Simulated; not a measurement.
# Ge4Pt12, a composed functional: a self-consistent calculation at fixed positions

Program: an electronic-structure code (development build), plane waves with its own PAW datasets. The cell is a known structure type with other elements put in, at an estimated volume. It was generated, and needn't be a real material.

## Input

Lengths are in Å, energies in eV and positions fractional. Keys for the starting density, mixing and convergence are left out.

```yaml
crystal:
  lattice:
    - [5.470958, 0.0, 0.0]
    - [0.0, 5.470958, 0.0]
    - [0.0, 0.0, 7.884067]
  atoms:
    - { symbol: Ge, position: [0.0, 0.5, 0.258] }
    - { symbol: Ge, position: [0.5, 0.0, 0.258] }
    - { symbol: Ge, position: [0.5, 0.0, 0.742] }
    - { symbol: Ge, position: [0.0, 0.5, 0.742] }
    - { symbol: Pt, position: [0.231, 0.731, 0.0] }
    - { symbol: Pt, position: [0.269, 0.231, 0.0] }
    - { symbol: Pt, position: [0.769, 0.269, 0.0] }
    - { symbol: Pt, position: [0.731, 0.769, 0.0] }
    - { symbol: Pt, position: [0.0, 0.0, 0.251] }
    - { symbol: Pt, position: [0.5, 0.5, 0.749] }
    - { symbol: Pt, position: [0.0, 0.0, 0.749] }
    - { symbol: Pt, position: [0.5, 0.5, 0.251] }
    - { symbol: Pt, position: [0.29, 0.79, 0.5] }
    - { symbol: Pt, position: [0.21, 0.29, 0.5] }
    - { symbol: Pt, position: [0.71, 0.21, 0.5] }
    - { symbol: Pt, position: [0.79, 0.71, 0.5] }
kpoints:
  mp_grid: { grid: [4, 4, 3], shift: [0.5, 0.5, 0.0] }
magnetization:
  spin_polarized: false
scf:
  occupations: { method: methfessel_paxton, width: 0.1665 }
  lower_state_search: "off"
hamiltonian:
  pseudopotentials: { kind: paw }
  xc: { exchange: rpbe, correlation: pbe }
basis:
  ecutwfc: 420
```

## Result

- Free energy: -167647.4525 eV per cell, -10477.9658 eV per atom (its zero depends on the PAW datasets)
- Energy extrapolated to zero smearing: -167647.4560 eV per cell
- Valence electrons: 272
- k-points at the start of the run: 6
- Spin: not polarised

Electrons near each atom are the smooth valence density's integral over a sphere (radii in Å: Ge 1.40, Pt 1.40). The spheres may overlap, only waves up to 11 Å⁻¹ are summed, and the values aren't ionic charges.

| Atom | Electrons |
|---|---|
| Ge 1 | 13.18 |
| Ge 2 | 13.18 |
| Ge 3 | 13.18 |
| Ge 4 | 13.18 |
| Pt 5 | 17.15 |
| Pt 6 | 17.15 |
| Pt 7 | 17.15 |
| Pt 8 | 17.15 |
| Pt 9 | 17.17 |
| Pt 10 | 17.17 |
| Pt 11 | 17.17 |
| Pt 12 | 17.17 |
| Pt 13 | 17.23 |
| Pt 14 | 17.23 |
| Pt 15 | 17.23 |
| Pt 16 | 17.23 |

Long-wave Fourier components of the smooth valence density, as its integral over the cell times exp(-iG·r), in electrons:

| h k l | d, Å | Re | Im |
|---|---|---|---|
| 0 0 1 | 7.884 | -3.01 | 0.00 |
| 0 0 2 | 3.942 | 9.60 | 0.00 |
| 1 1 0 | 3.869 | 5.09 | 0.00 |
| 1 -1 0 | 3.869 | 5.09 | 0.00 |
| 1 1 1 | 3.473 | 4.11 | 0.00 |
| 1 1 -1 | 3.473 | 4.11 | 0.00 |
| 1 -1 1 | 3.473 | 4.11 | 0.00 |
| 1 -1 -1 | 3.473 | 4.11 | 0.00 |
| 1 1 2 | 2.761 | -6.73 | 0.00 |
| 1 1 -2 | 2.761 | -6.73 | 0.00 |
| 1 -1 2 | 2.761 | -6.73 | 0.00 |
| 1 -1 -2 | 2.761 | -6.73 | 0.00 |
| 0 2 0 | 2.736 | 2.80 | 0.00 |
| 2 0 0 | 2.736 | 2.80 | 0.00 |

This state isn't known to be the ground state.
